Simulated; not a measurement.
# Ce2In2S4C2, a composed functional: a self-consistent calculation at fixed positions

Program: an electronic-structure code (development build), plane waves with its own PAW datasets. The cell is a known structure type with other elements put in, at an estimated volume. It was generated, and needn't be a real material.

## Input

Lengths are in Å, energies in eV and positions fractional. Keys for the starting density, mixing and convergence are left out.

```yaml
crystal:
  lattice:
    - [3.950847, 0.0, 0.0]
    - [0.0, 3.945078, 0.0]
    - [0.0, 0.0, 12.583757]
  atoms:
    - { symbol: Ce, position: [0.25, 0.25, 0.09857] }
    - { symbol: Ce, position: [0.75, 0.75, 0.90143] }
    - { symbol: In, position: [0.25, 0.25, 0.60786] }
    - { symbol: In, position: [0.75, 0.75, 0.39214] }
    - { symbol: S, position: [0.25, 0.25, 0.408] }
    - { symbol: S, position: [0.75, 0.75, 0.592] }
    - { symbol: S, position: [0.25, 0.25, 0.7961] }
    - { symbol: S, position: [0.75, 0.75, 0.2039] }
    - { symbol: C, position: [0.75, 0.25, 0.0] }
    - { symbol: C, position: [0.25, 0.75, 0.0] }
kpoints:
  mp_grid: { grid: [5, 5, 2], shift: [0.5, 0.0, 0.0] }
magnetization:
  spin_polarized: false
scf:
  occupations: { method: fermi_dirac }
  lower_state_search: "off"
hamiltonian:
  pseudopotentials: { kind: paw }
  xc:
    exchange: { pbe: { weight: 1.0, kappa: 0.899, mu: 0.1967 } }
    correlation: { pbe: { weight: 1.0, beta: 0.0871 } }
basis:
  ecutwfc: 420
```

## Result

- Free energy: -28325.0778 eV per cell, -2832.5078 eV per atom (its zero depends on the PAW datasets)
- Energy extrapolated to zero smearing: -28325.0154 eV per cell
- Valence electrons: 82
- k-points at the start of the run: 18
- Spin: not polarised

Electrons near each atom are the smooth valence density's integral over a sphere (radii in Å: Ce 1.40, In 1.40, S 1.32, C 1.06). The spheres may overlap, only waves up to 11 Å⁻¹ are summed, and the values aren't ionic charges.

| Atom | Electrons |
|---|---|
| Ce 1 | 9.57 |
| Ce 2 | 9.57 |
| In 3 | 11.45 |
| In 4 | 11.45 |
| S 5 | 5.33 |
| S 6 | 5.33 |
| S 7 | 5.33 |
| S 8 | 5.33 |
| C 9 | 3.68 |
| C 10 | 3.68 |

Long-wave Fourier components of the smooth valence density, as its integral over the cell times exp(-iG·r), in electrons:

| h k l | d, Å | Re | Im |
|---|---|---|---|
| 0 0 1 | 12.584 | 0.45 | 0.00 |
| 0 0 2 | 6.292 | 13.8 | 0.00 |
| 0 0 3 | 4.195 | 5.99 | 0.00 |
| 1 0 1 | 3.769 | 6.91 | 0.00 |
| 1 0 -1 | 3.769 | -6.91 | 0.00 |
| 0 1 1 | 3.764 | 6.91 | 0.00 |
| 0 1 -1 | 3.764 | -6.91 | 0.00 |
| 1 0 2 | 3.346 | -17.1 | 0.00 |
| 1 0 -2 | 3.346 | 17.1 | 0.00 |
| 0 1 2 | 3.342 | -17.1 | 0.00 |
| 0 1 -2 | 3.342 | 17.1 | 0.00 |
| 0 0 4 | 3.146 | -18.2 | 0.00 |
| 1 0 3 | 2.876 | -3.32 | 0.00 |
| 1 0 -3 | 2.876 | 3.32 | 0.00 |

This state isn't known to be the ground state.
